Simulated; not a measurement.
# Ru2F6, r2SCAN +U with spin-orbit coupling: a self-consistent calculation at fixed positions

Program: an electronic-structure code (development build), plane waves with its own PAW datasets. The cell is strained, with displaced atoms. It was generated, and needn't be a real material.

## Input

Lengths are in Å, energies in eV and positions fractional. Keys for the starting density, mixing and convergence are left out.

```yaml
crystal:
  lattice:
    - [-0.03921, -2.899041, 4.208428]
    - [2.349977, -1.63744, -4.203638]
    - [3.207027, 1.677534, 4.179287]
  atoms:
    - { symbol: Ru, position: [0.006039, 0.980565, 0.98492], spin: 2, spin_axis: [-0.00767, -0.56728, 0.82349] }
    - { symbol: Ru, position: [0.491762, 0.500016, 0.49825], spin: 2, spin_axis: [-0.00767, -0.56728, 0.82349] }
    - { symbol: F, position: [0.42524, 0.919211, 0.754769] }
    - { symbol: F, position: [0.096753, 0.251322, 0.759756] }
    - { symbol: F, position: [0.723418, 0.617307, 0.760266] }
    - { symbol: F, position: [0.601222, 0.089617, 0.236653] }
    - { symbol: F, position: [0.934416, 0.772979, 0.250098] }
    - { symbol: F, position: [0.260997, 0.4241, 0.232345] }
kpoints:
  mp_grid: { grid: [4, 4, 4], shift: [0.0, 0.5, 0.5] }
magnetization:
  noncollinear: true
  spin_orbit: true
scf:
  occupations: { method: fermi_dirac, width: 0.1475 }
hamiltonian:
  pseudopotentials: { kind: paw_fr }
  xc: r2scan
  hubbard:
    projectors: all-electron-ortho-atomic
    sites: [{ species: Ru, l: d, u_eff: 1.19 }]
basis:
  ecutwfc: 500
```

## Result

- Free energy: -16622.1538 eV per cell, -2077.7692 eV per atom (its zero depends on the PAW datasets)
- Energy extrapolated to zero smearing: -16622.1423 eV per cell
- Valence electrons: 74
- k-points at the start of the run: 64
- Spin: spinor wavefunctions
- Total spin moment of the cell: about (0.0, -1.1, 1.6) μB

Electrons near each atom are the smooth valence density's integral over a sphere (radii in Å: Ru 1.40, F 0.96). The spheres may overlap, only waves up to 11 Å⁻¹ are summed, and the values aren't ionic charges. The spin moments are the program's own, under a smooth weight round each atom that overlaps its neighbours', so an atom can show some of a neighbour's spin and they needn't add up to the total.

| Atom | Electrons | Spin moment (x, y, z), μB |
|---|---|---|
| Ru 1 | 15.03 | -0.01, -0.43, 0.63 |
| Ru 2 | 14.85 | 0.00, -0.43, 0.61 |
| F 3 | 6.71 | 0.00, -0.04, 0.06 |
| F 4 | 6.73 | 0.00, -0.06, 0.08 |
| F 5 | 6.77 | 0.00, -0.09, 0.13 |
| F 6 | 6.70 | 0.00, -0.04, 0.05 |
| F 7 | 6.71 | 0.00, -0.06, 0.09 |
| F 8 | 6.70 | 0.00, -0.06, 0.08 |

Eigenvalues of the Hubbard occupation matrices (spin and orbital together):

- Ru 1 4d: 0.16 0.25 0.28 0.28 0.29 0.96 0.97 0.98 0.98 0.99
- Ru 2 4d: 0.17 0.24 0.27 0.27 0.29 0.97 0.98 0.98 0.98 0.99

Long-wave Fourier components of the smooth valence density, as its integral over the cell times exp(-iG·r), in electrons:

| h k l | d, Å | Re | Im |
|---|---|---|---|
| 0 0 1 | 4.724 | 2.17 | 1.03 |
| 1 0 0 | 4.241 | -1.23 | -1.32 |
| 0 1 0 | 4.201 | 1.39 | 2.38 |
| 1 -1 1 | 4.199 | -0.90 | 1.06 |
| 1 -1 0 | 3.775 | 24.4 | 0.78 |
| 0 1 -1 | 3.741 | 22.7 | -0.54 |
| 1 0 1 | 3.722 | 21.8 | -0.65 |
| 1 0 -1 | 2.788 | 17.0 | 0.42 |
| 0 1 1 | 2.757 | 16.3 | 1.60 |
| 1 -1 2 | 2.743 | 16.3 | 0.20 |
| 2 -1 1 | 2.555 | 0.42 | -0.40 |
| 1 1 0 | 2.545 | 2.76 | 2.69 |
| 1 -2 1 | 2.543 | 1.48 | -2.18 |
| 1 -1 -1 | 2.402 | 0.61 | -3.12 |

This state isn't known to be the ground state.
